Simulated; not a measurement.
# Cd12Sc, r2SCAN: a self-consistent calculation at fixed positions

Program: an electronic-structure code (development build), plane waves with its own PAW datasets. The cell is a known structure type with other elements put in, then strained and with its atoms displaced. It was generated, and needn't be a real material.

## Input

Lengths are in Å, energies in eV and positions fractional. Keys for the starting density, mixing and convergence are left out.

```yaml
crystal:
  lattice:
    - [0.058367, -0.010868, 6.026702]
    - [5.347628, -5.345974, 3.072713]
    - [5.285906, 5.342619, -2.972626]
  atoms:
    - { symbol: Cd, position: [0.485616, 0.993439, 0.502708] }
    - { symbol: Cd, position: [0.47395, 0.517242, 0.002148] }
    - { symbol: Cd, position: [0.977815, 0.018868, 0.490549] }
    - { symbol: Cd, position: [0.005538, 0.474612, 0.97274] }
    - { symbol: Sc, position: [0.981093, 0.013224, 0.995765] }
    - { symbol: Cd, position: [0.044934, 0.329359, 0.343645] }
    - { symbol: Cd, position: [0.402223, 0.631903, 0.374102] }
    - { symbol: Cd, position: [0.979503, 0.63504, 0.615064] }
    - { symbol: Cd, position: [0.662194, 0.35264, 0.644091] }
    - { symbol: Cd, position: [0.476913, 0.759197, 0.769574] }
    - { symbol: Cd, position: [0.267481, 0.200543, 0.762796] }
    - { symbol: Cd, position: [0.504538, 0.220458, 0.22212] }
    - { symbol: Cd, position: [0.720053, 0.783482, 0.22694] }
kpoints:
  mp_grid: { grid: [4, 3, 3], shift: [0.5, 0.5, 0.5] }
magnetization:
  spin_polarized: false
scf:
  occupations: { method: cold, width: 0.0252 }
  lower_state_search: "off"
hamiltonian:
  pseudopotentials: { kind: paw }
  xc: r2scan
basis:
  ecutwfc: 500
```

## Result

- Free energy: -101357.1222 eV per cell, -7796.7017 eV per atom (its zero depends on the PAW datasets)
- Energy extrapolated to zero smearing: -101357.1222 eV per cell
- Valence electrons: 251
- k-points at the start of the run: 18
- Spin: not polarised

Electrons near each atom are the smooth valence density's integral over a sphere (radii in Å: Cd 1.40, Sc 1.40). The spheres may overlap, only waves up to 11 Å⁻¹ are summed, and the values aren't ionic charges.

| Atom | Electrons |
|---|---|
| Cd 1 | 18.71 |
| Cd 2 | 18.67 |
| Cd 3 | 18.71 |
| Cd 4 | 18.68 |
| Sc 5 | 9.08 |
| Cd 6 | 18.63 |
| Cd 7 | 18.63 |
| Cd 8 | 18.61 |
| Cd 9 | 18.65 |
| Cd 10 | 18.64 |
| Cd 11 | 18.67 |
| Cd 12 | 18.66 |
| Cd 13 | 18.62 |

Long-wave Fourier components of the smooth valence density, as its integral over the cell times exp(-iG·r), in electrons:

| h k l | d, Å | Re | Im |
|---|---|---|---|
| 0 1 0 | 7.536 | -21.0 | -5.96 |
| 0 0 1 | 7.532 | -29.6 | 0.90 |
| 0 1 -1 | 5.339 | -28.8 | 2.49 |
| 0 1 1 | 5.316 | -32.1 | -5.89 |
| 1 1 0 | 5.286 | -17.6 | -12.2 |
| 1 1 -1 | 5.256 | -20.3 | 0.35 |
| 1 0 0 | 5.240 | -20.2 | -1.57 |
| 1 0 -1 | 5.200 | -16.5 | -7.30 |
| 1 2 0 | 3.770 | 3.12 | 5.91 |
| 0 2 0 | 3.768 | -4.94 | -11.4 |
| 0 0 2 | 3.766 | 0.69 | 2.34 |
| 1 2 -1 | 3.763 | 7.30 | 9.90 |
| 1 1 1 | 3.763 | 15.3 | 5.93 |
| 1 0 1 | 3.750 | 7.86 | 0.34 |

This state isn't known to be the ground state.
